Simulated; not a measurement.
# Bi2Zn2, PBE with spin-orbit coupling: a self-consistent calculation at fixed positions

Program: an electronic-structure code (development build), plane waves with its own PAW datasets. The cell is strained, with displaced atoms. It was generated, and needn't be a real material.

## Input

Lengths are in Å, energies in eV and positions fractional. Keys for the starting density, mixing and convergence are left out.

```yaml
crystal:
  lattice:
    - [2.258966, 3.887024, 0.00303]
    - [-2.223291, 3.866427, 0.028411]
    - [-0.040918, 0.029264, 7.301183]
  atoms:
    - { symbol: Bi, position: [0.281462, 0.38431, 0.411409] }
    - { symbol: Bi, position: [0.681076, 0.625454, 0.846953] }
    - { symbol: Zn, position: [0.309447, 0.355986, 0.007681] }
    - { symbol: Zn, position: [0.669987, 0.676619, 0.523038] }
kpoints:
  mp_grid: { grid: [5, 5, 3], shift: [0.5, 0.5, 0.0] }
magnetization:
  noncollinear: true
  spin_orbit: true
scf:
  occupations: { method: fermi_dirac, width: 0.1452 }
hamiltonian:
  pseudopotentials: { kind: paw_fr }
  xc: pbe
basis:
  ecutwfc: 420
```

## Result

- Free energy: -31513.6155 eV per cell, -7878.4039 eV per atom (its zero depends on the PAW datasets)
- Energy extrapolated to zero smearing: -31513.5342 eV per cell
- Valence electrons: 54
- k-points at the start of the run: 38
- Spin: spinor wavefunctions, with every site's spin moment under 0.01 μB

Electrons near each atom are the smooth valence density's integral over a sphere (radii in Å: Bi 1.40, Zn 1.40). The spheres may overlap, only waves up to 11 Å⁻¹ are summed, and the values aren't ionic charges.

| Atom | Electrons |
|---|---|
| Bi 1 | 12.94 |
| Bi 2 | 13.01 |
| Zn 3 | 11.05 |
| Zn 4 | 11.47 |

Long-wave Fourier components of the smooth valence density, as its integral over the cell times exp(-iG·r), in electrons:

| h k l | d, Å | Re | Im |
|---|---|---|---|
| 0 0 1 | 7.301 | -3.57 | 4.92 |
| 1 0 0 | 3.896 | -14.2 | -1.22 |
| 1 1 0 | 3.877 | -18.7 | -0.38 |
| 0 1 0 | 3.865 | -24.5 | 1.50 |
| 0 0 2 | 3.650 | 19.0 | 13.9 |
| 1 0 -1 | 3.445 | 13.3 | -1.31 |
| 1 1 1 | 3.435 | 15.1 | 2.90 |
| 0 1 1 | 3.435 | -9.45 | -8.26 |
| 1 0 1 | 3.429 | -12.6 | -6.62 |
| 1 1 -1 | 3.412 | -9.83 | 4.32 |
| 0 1 -1 | 3.396 | 10.3 | -4.34 |
| 0 1 2 | 2.672 | -7.83 | -10.9 |
| 1 0 -2 | 2.671 | -7.52 | -3.26 |
| 1 1 2 | 2.668 | -9.46 | 1.70 |

This state isn't known to be the ground state.
